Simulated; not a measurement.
# In2V2O8, r2SCAN: a self-consistent calculation at fixed positions

Program: an electronic-structure code (development build), plane waves with its own PAW datasets. The cell is disordered. It was generated, and needn't be a real material.

## Input

Lengths are in Å, energies in eV and positions fractional. Keys for the starting density, mixing and convergence are left out.

```yaml
crystal:
  lattice:
    - [5.351199, 0.55584, -0.013793]
    - [0.54867, 5.120563, -0.264418]
    - [0.124361, 0.628848, 5.933582]
  atoms:
    - { symbol: In, position: [0.490244, 0.240706, 0.941174] }
    - { symbol: In, position: [0.023891, 0.11082, 0.136165] }
    - { symbol: V, position: [0.833927, 0.927931, 0.587426] }
    - { symbol: V, position: [0.744681, 0.677769, 0.062073] }
    - { symbol: O, position: [0.862251, 0.35707, 0.755424] }
    - { symbol: O, position: [0.473889, 0.618041, 0.675324] }
    - { symbol: O, position: [0.46491, 0.302486, 0.500896] }
    - { symbol: O, position: [0.777647, 0.48767, 0.457412] }
    - { symbol: O, position: [0.132846, 0.428668, 0.384115] }
    - { symbol: O, position: [0.309618, 0.986501, 0.596131] }
    - { symbol: O, position: [0.411386, 0.651596, 0.36115] }
    - { symbol: O, position: [0.132334, 0.541891, 0.770012] }
kpoints:
  mp_grid: { grid: [4, 4, 3], shift: [0.5, 0.0, 0.0] }
magnetization:
  spin_polarized: false
scf:
  occupations: { method: gaussian, width: 0.0214 }
  lower_state_search: "off"
hamiltonian:
  pseudopotentials: { kind: paw }
  xc: r2scan
basis:
  ecutwfc: 500
```

## Result

- Free energy: -21572.7150 eV per cell, -1797.7263 eV per atom (its zero depends on the PAW datasets)
- Energy extrapolated to zero smearing: -21572.7138 eV per cell
- Valence electrons: 100
- k-points at the start of the run: 24
- Spin: not polarised

Electrons near each atom are the smooth valence density's integral over a sphere (radii in Å: In 1.40, V 1.40, O 0.95). The spheres may overlap, only waves up to 11 Å⁻¹ are summed, and the values aren't ionic charges.

| Atom | Electrons |
|---|---|
| In 1 | 11.33 |
| In 2 | 11.32 |
| V 3 | 11.38 |
| V 4 | 11.54 |
| O 5 | 5.42 |
| O 6 | 5.31 |
| O 7 | 5.31 |
| O 8 | 5.34 |
| O 9 | 5.30 |
| O 10 | 5.30 |
| O 11 | 5.30 |
| O 12 | 5.34 |

Long-wave Fourier components of the smooth valence density, as the integral over the cell of the density times exp(-iG·r), in electrons:

| h k l | d, Å | Re | Im |
|---|---|---|---|
| 0 0 1 | 5.958 | -6.47 | 7.03 |
| 1 0 0 | 5.261 | -0.45 | 9.33 |
| 0 1 0 | 5.037 | -8.60 | -4.80 |
| 1 1 0 | 4.086 | -1.46 | -0.64 |
| 1 0 1 | 3.979 | -0.02 | -0.27 |
| 0 1 1 | 3.947 | 3.22 | -6.41 |
| 1 0 -1 | 3.909 | 2.86 | 10.6 |
| 0 1 -1 | 3.753 | 1.28 | -4.68 |
| 1 1 1 | 3.460 | -15.7 | -2.93 |
| 1 -1 0 | 3.311 | 14.6 | 0.17 |
| 1 1 -1 | 3.286 | 4.24 | -2.72 |
| 0 0 2 | 2.979 | 12.0 | -10.7 |
| 1 -1 -1 | 2.922 | 1.06 | 2.30 |
| 1 -1 1 | 2.867 | 8.05 | -16.8 |

This state isn't known to be the ground state.
